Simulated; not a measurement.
# Pd4Ce2In2, PBE: a self-consistent calculation at fixed positions

Program: an electronic-structure code (development build), plane waves with its own PAW datasets. The cell is strained, with displaced atoms. It was generated, and needn't be a real material.

## Input

Lengths are in Å, energies in eV and positions fractional. Keys for the starting density, mixing and convergence are left out.

```yaml
crystal:
  lattice:
    - [2.269478, 3.943367, 0.011002]
    - [-2.268356, 3.942719, 0.007032]
    - [0.00789, 0.020696, 9.008486]
  atoms:
    - { symbol: Pd, position: [0.349946, 0.303003, 0.576743] }
    - { symbol: Pd, position: [0.64518, 0.700061, 0.075724] }
    - { symbol: Pd, position: [0.34773, 0.333388, 0.911244] }
    - { symbol: Pd, position: [0.645626, 0.678254, 0.414966] }
    - { symbol: Ce, position: [0.315454, 0.3318, 0.239293] }
    - { symbol: Ce, position: [0.638135, 0.6737, 0.75374] }
    - { symbol: In, position: [0.000964, 0.986983, 0.997599] }
    - { symbol: In, position: [0.990914, 0.992247, 0.514256] }
kpoints:
  mp_grid: { grid: [5, 5, 2], shift: [0.5, 0.5, 0.0] }
magnetization:
  spin_polarized: true
scf:
  occupations: { method: fermi_dirac }
hamiltonian:
  pseudopotentials: { kind: paw }
  xc: pbe
basis:
  ecutwfc: 420
```

## Result

- Free energy: -52243.6154 eV per cell, -6530.4519 eV per atom (its zero depends on the PAW datasets)
- Energy extrapolated to zero smearing: -52243.3975 eV per cell
- Valence electrons: 122
- k-points at the start of the run: 26
- Spin: collinear
- Total spin moment of the cell: about 1.1 μB

Electrons near each atom are the smooth valence density's integral over a sphere (radii in Å: Pd 1.40, Ce 1.40, In 1.40). The spheres may overlap, only waves up to 11 Å⁻¹ are summed, and the values aren't ionic charges. The spin moments are the program's own, from other spheres that don't overlap.

| Atom | Electrons | Spin moment, μB |
|---|---|---|
| Pd 1 | 17.44 | 0.00 |
| Pd 2 | 17.47 | -0.01 |
| Pd 3 | 17.45 | -0.01 |
| Pd 4 | 17.37 | -0.01 |
| Ce 5 | 9.36 | 0.55 |
| Ce 6 | 9.40 | 0.46 |
| In 7 | 11.73 | 0.00 |
| In 8 | 11.68 | 0.00 |

Long-wave Fourier components of the smooth valence density, as its integral over the cell times exp(-iG·r), in electrons:

| h k l | d, Å | Re | Im |
|---|---|---|---|
| 0 0 1 | 9.008 | 0.85 | 1.73 |
| 0 0 2 | 4.504 | 35.2 | -0.10 |
| 1 1 0 | 3.943 | -15.9 | 0.93 |
| 1 0 0 | 3.934 | -21.6 | -1.14 |
| 0 1 0 | 3.933 | -9.69 | 1.89 |
| 1 1 1 | 3.618 | -12.0 | 3.22 |
| 1 0 1 | 3.610 | 10.7 | -0.62 |
| 1 1 -1 | 3.606 | 12.5 | -1.24 |
| 0 1 1 | 3.605 | 12.5 | 2.74 |
| 0 1 -1 | 3.603 | -13.9 | 1.97 |
| 1 0 -1 | 3.600 | -10.8 | 0.15 |
| 0 0 3 | 3.003 | -1.58 | 2.24 |
| 1 1 2 | 2.974 | 7.45 | 2.49 |
| 1 0 2 | 2.968 | 4.77 | -0.57 |

This state isn't known to be the ground state. An open f shell has many self-consistent states, and a run often ends in a higher one.
